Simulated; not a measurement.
# P4Y4, PBE: a self-consistent calculation at fixed positions

Program: an electronic-structure code (development build), plane waves with its own PAW datasets. The cell is strained, with displaced atoms. It was generated, and needn't be a real material.

## Input

Lengths are in Å, energies in eV and positions fractional. Keys for the starting density, mixing and convergence are left out.

```yaml
crystal:
  lattice:
    - [-5.664043, 0.099977, -0.040585]
    - [0.040585, -0.054445, 5.677582]
    - [-2.911706, 5.775093, 2.764053]
  atoms:
    - { symbol: P, position: [0.979072, 0.04737, 0.986955] }
    - { symbol: P, position: [0.51077, 0.494078, 0.027596] }
    - { symbol: P, position: [0.208722, 0.773846, 0.514723] }
    - { symbol: P, position: [0.80528, 0.227239, 0.450819] }
    - { symbol: "Y", position: [0.233691, 0.266772, 0.512689] }
    - { symbol: "Y", position: [0.746979, 0.71127, 0.563133] }
    - { symbol: "Y", position: [0.960529, 0.525219, 0.016999] }
    - { symbol: "Y", position: [0.491323, 0.963405, 0.992306] }
kpoints:
  mp_grid: { grid: [4, 4, 3], shift: [0.5, 0.0, 0.0] }
magnetization:
  spin_polarized: false
scf:
  occupations: { method: fermi_dirac }
  lower_state_search: "off"
hamiltonian:
  pseudopotentials: { kind: paw }
  xc: pbe
basis:
  ecutwfc: 420
```

## Result

- Free energy: -18428.3608 eV per cell, -2303.5451 eV per atom (its zero depends on the PAW datasets)
- Energy extrapolated to zero smearing: -18428.3503 eV per cell
- Valence electrons: 64
- k-points at the start of the run: 24
- Spin: not polarised

Electrons near each atom are the smooth valence density's integral over a sphere (radii in Å: P 1.39, Y 1.40). The spheres may overlap, only waves up to 11 Å⁻¹ are summed, and the values aren't ionic charges.

| Atom | Electrons |
|---|---|
| P 1 | 4.56 |
| P 2 | 4.78 |
| P 3 | 4.64 |
| P 4 | 4.64 |
| Y 5 | 8.92 |
| Y 6 | 8.97 |
| Y 7 | 9.01 |
| Y 8 | 8.86 |

Long-wave Fourier components of the smooth valence density, as its integral over the cell times exp(-iG·r), in electrons:

| h k l | d, Å | Re | Im |
|---|---|---|---|
| 0 0 1 | 5.749 | 0.75 | 2.34 |
| 1 0 1 | 5.150 | -3.96 | 2.59 |
| 0 1 0 | 5.128 | -2.03 | 1.75 |
| 0 1 1 | 5.053 | -2.36 | 3.78 |
| 1 0 0 | 5.010 | 2.70 | 2.24 |
| 1 -1 0 | 4.036 | 0.68 | -0.49 |
| 1 1 1 | 3.981 | 0.24 | -4.92 |
| 1 -1 1 | 3.364 | -13.4 | 2.56 |
| 1 1 2 | 3.290 | -13.2 | 2.35 |
| 1 1 0 | 3.256 | -13.8 | -4.29 |
| 1 -1 -1 | 3.246 | -13.9 | -3.81 |
| 1 0 2 | 3.226 | 3.41 | -0.82 |
| 0 1 -1 | 3.204 | 3.54 | 1.18 |
| 0 1 2 | 3.149 | 3.68 | 4.03 |

This state isn't known to be the ground state.
